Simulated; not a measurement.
# O3Ta3N3, PBE: a self-consistent calculation at fixed positions

Program: an electronic-structure code (development build), plane waves with its own PAW datasets. The cell matches entry 1529710 of the Crystallography Open Database, at 1.037 times its volume per atom.

## Input

Lengths are in Å, energies in eV and positions fractional. Keys for the starting density, mixing and convergence are left out.

```yaml
crystal:
  lattice:
    - [7.398657, 0.0, 0.0]
    - [-3.699328, 6.407429, 0.0]
    - [0.0, 0.0, 4.088998]
  atoms:
    - { symbol: O, position: [0.0, 0.0, 0.5] }
    - { symbol: Ta, position: [0.0, 0.0, 0.0] }
    - { symbol: O, position: [0.3333, 0.6667, 0.5] }
    - { symbol: O, position: [0.6666, 0.3333, 0.5] }
    - { symbol: Ta, position: [0.3333, 0.6667, 0.0] }
    - { symbol: Ta, position: [0.6666, 0.3333, 0.0] }
    - { symbol: "N", position: [0.5, 0.0, 0.0] }
    - { symbol: "N", position: [0.5, 0.5, 0.0] }
    - { symbol: "N", position: [0.0, 0.5, 0.0] }
kpoints:
  mp_grid: { grid: [3, 3, 5], shift: [0.0, 0.0, 0.5] }
magnetization:
  spin_polarized: false
scf:
  occupations: { method: fermi_dirac }
  lower_state_search: "off"
hamiltonian:
  pseudopotentials: { kind: paw }
  xc: pbe
basis:
  ecutwfc: 420
```

## Result

- Free energy: -32647.2917 eV per cell, -3627.4769 eV per atom (its zero depends on the PAW datasets)
- Energy extrapolated to zero smearing: -32647.1290 eV per cell
- Valence electrons: 72
- k-points at the start of the run: 12
- Spin: not polarised

Electrons near each atom are the smooth valence density's integral over a sphere (radii in Å: O 0.95, Ta 1.40, N 1.02). The spheres may overlap, only waves up to 11 Å⁻¹ are summed, and the values aren't ionic charges.

| Atom | Electrons |
|---|---|
| O 1 | 5.62 |
| Ta 2 | 10.71 |
| O 3 | 5.62 |
| O 4 | 5.62 |
| Ta 5 | 11.16 |
| Ta 6 | 11.16 |
| N 7 | 4.61 |
| N 8 | 4.61 |
| N 9 | 4.61 |

Long-wave Fourier components of the smooth valence density, as its integral over the cell times exp(-iG·r), in electrons:

| h k l | d, Å | Re | Im |
|---|---|---|---|
| 0 1 0 | 6.407 | -4.85 | 0.00 |
| 1 0 0 | 6.407 | -4.85 | -0.01 |
| 1 -1 0 | 6.407 | -4.85 | -0.01 |
| 0 0 1 | 4.089 | 21.8 | 0.00 |
| 1 1 0 | 3.699 | 34.3 | 0.01 |
| 1 -2 0 | 3.699 | 34.3 | 0.01 |
| 2 -1 0 | 3.699 | 34.3 | 0.02 |
| 0 1 1 | 3.447 | -3.75 | 0.00 |
| 0 1 -1 | 3.447 | -3.75 | 0.00 |
| 1 0 1 | 3.447 | -3.75 | 0.00 |
| 1 0 -1 | 3.447 | -3.75 | 0.00 |
| 1 -1 1 | 3.447 | -3.75 | 0.00 |
| 1 -1 -1 | 3.447 | -3.75 | 0.00 |
| 0 2 0 | 3.204 | 10.8 | 0.00 |

This state isn't known to be the ground state.
